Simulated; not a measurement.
# CoCr, revPBE: a self-consistent calculation at fixed positions

Program: an electronic-structure code (development build), plane waves with its own PAW datasets. The cell is a known structure type with other elements put in, at an estimated volume. It was generated, and needn't be a real material.

## Input

Lengths are in Å, energies in eV and positions fractional. Keys for the starting density, mixing and convergence are left out.

```yaml
crystal:
  lattice:
    - [2.80184391, 0.0, 0.0]
    - [0.0, 2.80184391, 0.0]
    - [0.0, 0.0, 2.80184391]
  atoms:
    - { symbol: Co, position: [0.0, 0.0, 0.0], spin: 2.14, spin_axis: [0.0, 0.0, 1.0] }
    - { symbol: Cr, position: [0.5, 0.5, 0.5], spin: 2.14, spin_axis: [0.53014, 0.0, -0.84791] }
kpoints:
  mp_grid: { grid: [6, 6, 6], shift: [0.0, 0.0, 0.0] }
magnetization:
  noncollinear: true
  spin_orbit: false
scf:
  occupations: { method: cold, width: 0.144 }
hamiltonian:
  pseudopotentials: { kind: paw }
  xc: revpbe
basis:
  ecutwfc: 420
```

## Result

The moments were held by a constraint that the input above leaves out: spin_locking {"lock_directions": true}.

- Free energy: -8509.8201 eV per cell, -4254.9101 eV per atom (its zero depends on the PAW datasets)
- Energy extrapolated to zero smearing: -8509.8223 eV per cell
- Valence electrons: 31
- k-points at the start of the run: 20
- Spin: spinor wavefunctions
- Total spin moment of the cell: about (0.0, 0.0, 0.0) μB

Electrons near each atom are the smooth valence density's integral over a sphere (radii in Å: Co 1.39, Cr 1.40). The spheres may overlap, only waves up to 11 Å⁻¹ are summed, and the values aren't ionic charges. The spin moments are the program's own, under a smooth weight round each atom that overlaps its neighbours', so an atom can show some of a neighbour's spin and they needn't add up to the total.

| Atom | Electrons | Spin moment (x, y, z), μB |
|---|---|---|
| Co 1 | 17.23 | 0.00, 0.00, 0.04 |
| Cr 2 | 13.92 | 0.04, 0.00, -0.05 |

Long-wave Fourier components of the smooth valence density, as the integral over the cell of the density times exp(-iG·r), in electrons:

| h k l | d, Å | Re | Im |
|---|---|---|---|
| 0 0 1 | 2.802 | 3.22 | 0.00 |
| 0 1 0 | 2.802 | 3.22 | 0.00 |
| 1 0 0 | 2.802 | 3.22 | 0.00 |
| 0 1 1 | 1.981 | 15.9 | 0.00 |
| 0 1 -1 | 1.981 | 15.9 | 0.00 |
| 1 0 1 | 1.981 | 15.9 | 0.00 |
| 1 0 -1 | 1.981 | 15.9 | 0.00 |
| 1 1 0 | 1.981 | 15.9 | 0.00 |
| 1 -1 0 | 1.981 | 15.9 | 0.00 |
| 1 1 1 | 1.618 | 2.68 | 0.00 |
| 1 1 -1 | 1.618 | 2.68 | 0.00 |
| 1 -1 1 | 1.618 | 2.68 | 0.00 |
| 1 -1 -1 | 1.618 | 2.68 | 0.00 |
| 0 0 2 | 1.401 | 10.4 | 0.00 |
